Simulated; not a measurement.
# Na2Ge2AlO, a composed functional: a self-consistent calculation at fixed positions

Program: an electronic-structure code (development build), plane waves with its own PAW datasets. The cell is a crystal's, with a point defect. It was generated, and needn't be a real material.

## Input

Lengths are in Å, energies in eV and positions fractional. Keys for the starting density, mixing and convergence are left out.

```yaml
crystal:
  lattice:
    - [4.20387, 0.00503, -0.021967]
    - [0.00503, 4.133011, -0.038873]
    - [-0.039181, -0.069334, 7.47678]
  atoms:
    - { symbol: Na, position: [0.248976, 0.240743, 0.625532] }
    - { symbol: Na, position: [0.730933, 0.747463, 0.370598] }
    - { symbol: Ge, position: [0.248412, 0.236258, 0.215274] }
    - { symbol: Ge, position: [0.744462, 0.753003, 0.775655] }
    - { symbol: Al, position: [0.774815, 0.250831, 0.993669] }
    - { symbol: O, position: [0.235888, 0.739486, 0.996947] }
kpoints:
  mp_grid: { grid: [4, 4, 3], shift: [0.0, 0.0, 0.0] }
magnetization:
  spin_polarized: false
scf:
  occupations: { method: fermi_dirac }
  lower_state_search: "off"
hamiltonian:
  pseudopotentials: { kind: paw }
  xc:
    exchange: { pbe: { weight: 1.0, kappa: 1.132, mu: 0.2612 } }
    correlation: pbesol
basis:
  ecutwfc: 420
```

## Result

- Free energy: -12758.6548 eV per cell, -2126.4425 eV per atom (its zero depends on the PAW datasets)
- Energy extrapolated to zero smearing: -12758.5956 eV per cell
- Valence electrons: 55
- k-points at the start of the run: 26
- Spin: not polarised

Electrons near each atom are the smooth valence density's integral over a sphere (radii in Å: Na 1.40, Ge 1.40, Al 1.40, O 0.95). The spheres may overlap, only waves up to 11 Å⁻¹ are summed, and the values aren't ionic charges.

| Atom | Electrons |
|---|---|
| Na 1 | 8.29 |
| Na 2 | 8.27 |
| Ge 3 | 12.69 |
| Ge 4 | 12.72 |
| Al 5 | 1.92 |
| O 6 | 5.36 |

Long-wave Fourier components of the smooth valence density, as its integral over the cell times exp(-iG·r), in electrons:

| h k l | d, Å | Re | Im |
|---|---|---|---|
| 0 0 1 | 7.476 | 1.35 | 0.21 |
| 1 0 0 | 4.204 | -0.48 | -3.98 |
| 0 1 0 | 4.133 | 1.15 | 3.99 |
| 0 0 2 | 3.738 | -14.5 | -0.89 |
| 1 0 -1 | 3.680 | 11.9 | -4.62 |
| 1 0 1 | 3.648 | -9.64 | -4.25 |
| 0 1 -1 | 3.646 | 10.5 | 3.86 |
| 0 1 1 | 3.588 | -11.0 | 3.20 |
| 1 1 0 | 2.950 | -27.3 | -1.78 |
| 1 -1 0 | 2.944 | 27.3 | 0.12 |
| 1 0 -2 | 2.808 | 20.2 | -3.76 |
| 0 1 -2 | 2.798 | 18.6 | 4.07 |
| 1 0 2 | 2.779 | -18.7 | -5.70 |
| 1 1 -1 | 2.764 | 11.0 | 1.25 |

This state isn't known to be the ground state.
